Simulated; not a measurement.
# Ni2N2Li2, LDA +U: a self-consistent calculation at fixed positions

Program: an electronic-structure code (development build), plane waves with its own PAW datasets. The cell is disordered. It was generated, and needn't be a real material.

## Input

Lengths are in Å, energies in eV and positions fractional. Keys for the starting density, mixing and convergence are left out.

```yaml
crystal:
  lattice:
    - [4.39745, 0.312083, -0.01835]
    - [0.003477, 4.882169, 0.020529]
    - [-0.497018, 0.557809, 4.50297]
  atoms:
    - { symbol: Ni, position: [0.891483, 0.248964, 0.970349] }
    - { symbol: Ni, position: [0.864865, 0.977432, 0.503912] }
    - { symbol: "N", position: [0.947401, 0.727507, 0.975373] }
    - { symbol: "N", position: [0.420637, 0.680154, 0.832852] }
    - { symbol: Li, position: [0.748359, 0.518918, 0.39772] }
    - { symbol: Li, position: [0.345773, 0.236335, 0.648388] }
kpoints:
  mp_grid: { grid: [4, 4, 4], shift: [0.5, 0.0, 0.5] }
magnetization:
  spin_polarized: false
scf:
  occupations: { method: gaussian, width: 0.0688 }
  lower_state_search: "off"
hamiltonian:
  pseudopotentials: { kind: paw }
  xc: lda
  hubbard:
    projectors: all-electron-ortho-atomic
    sites: [{ species: Ni, l: d, u: 6.71, j: 0.51 }]
basis:
  ecutwfc: 420
```

## Result

- Free energy: -12682.9496 eV per cell, -2113.8249 eV per atom (its zero depends on the PAW datasets)
- Energy extrapolated to zero smearing: -12682.9429 eV per cell
- Valence electrons: 52
- k-points at the start of the run: 32
- Spin: not polarised

Electrons near each atom are the smooth valence density's integral over a sphere (radii in Å: Ni 1.38, N 1.02, Li 1.40). The spheres may overlap, only waves up to 11 Å⁻¹ are summed, and the values aren't ionic charges.

| Atom | Electrons |
|---|---|
| Ni 1 | 17.22 |
| Ni 2 | 17.27 |
| N 3 | 4.22 |
| N 4 | 4.17 |
| Li 5 | 2.65 |
| Li 6 | 2.56 |

Eigenvalues of the Hubbard occupation matrices (for one spin):

- Ni 1 3d: 0.72 0.93 0.96 0.97 0.98
- Ni 2 3d: 0.74 0.93 0.96 0.97 0.98

Long-wave Fourier components of the smooth valence density, as its integral over the cell times exp(-iG·r), in electrons:

| h k l | d, Å | Re | Im |
|---|---|---|---|
| 0 1 0 | 4.825 | 11.5 | -7.66 |
| 0 0 1 | 4.498 | 2.82 | 8.04 |
| 1 0 0 | 4.369 | 21.4 | 21.4 |
| 0 1 1 | 3.537 | -13.3 | -9.97 |
| 1 1 0 | 3.386 | 16.5 | 0.95 |
| 1 0 -1 | 3.330 | 2.02 | -1.42 |
| 1 -1 0 | 3.108 | 3.86 | 17.0 |
| 0 1 -1 | 3.089 | -14.6 | -10.2 |
| 1 0 1 | 2.969 | 5.13 | -2.81 |
| 1 -1 -1 | 2.786 | -14.1 | 2.46 |
| 1 1 1 | 2.713 | 2.76 | -15.6 |
| 1 1 -1 | 2.698 | 0.85 | -20.5 |
| 0 2 0 | 2.413 | -4.59 | -0.07 |
| 1 -1 1 | 2.377 | -20.9 | 1.79 |

This state isn't known to be the ground state.
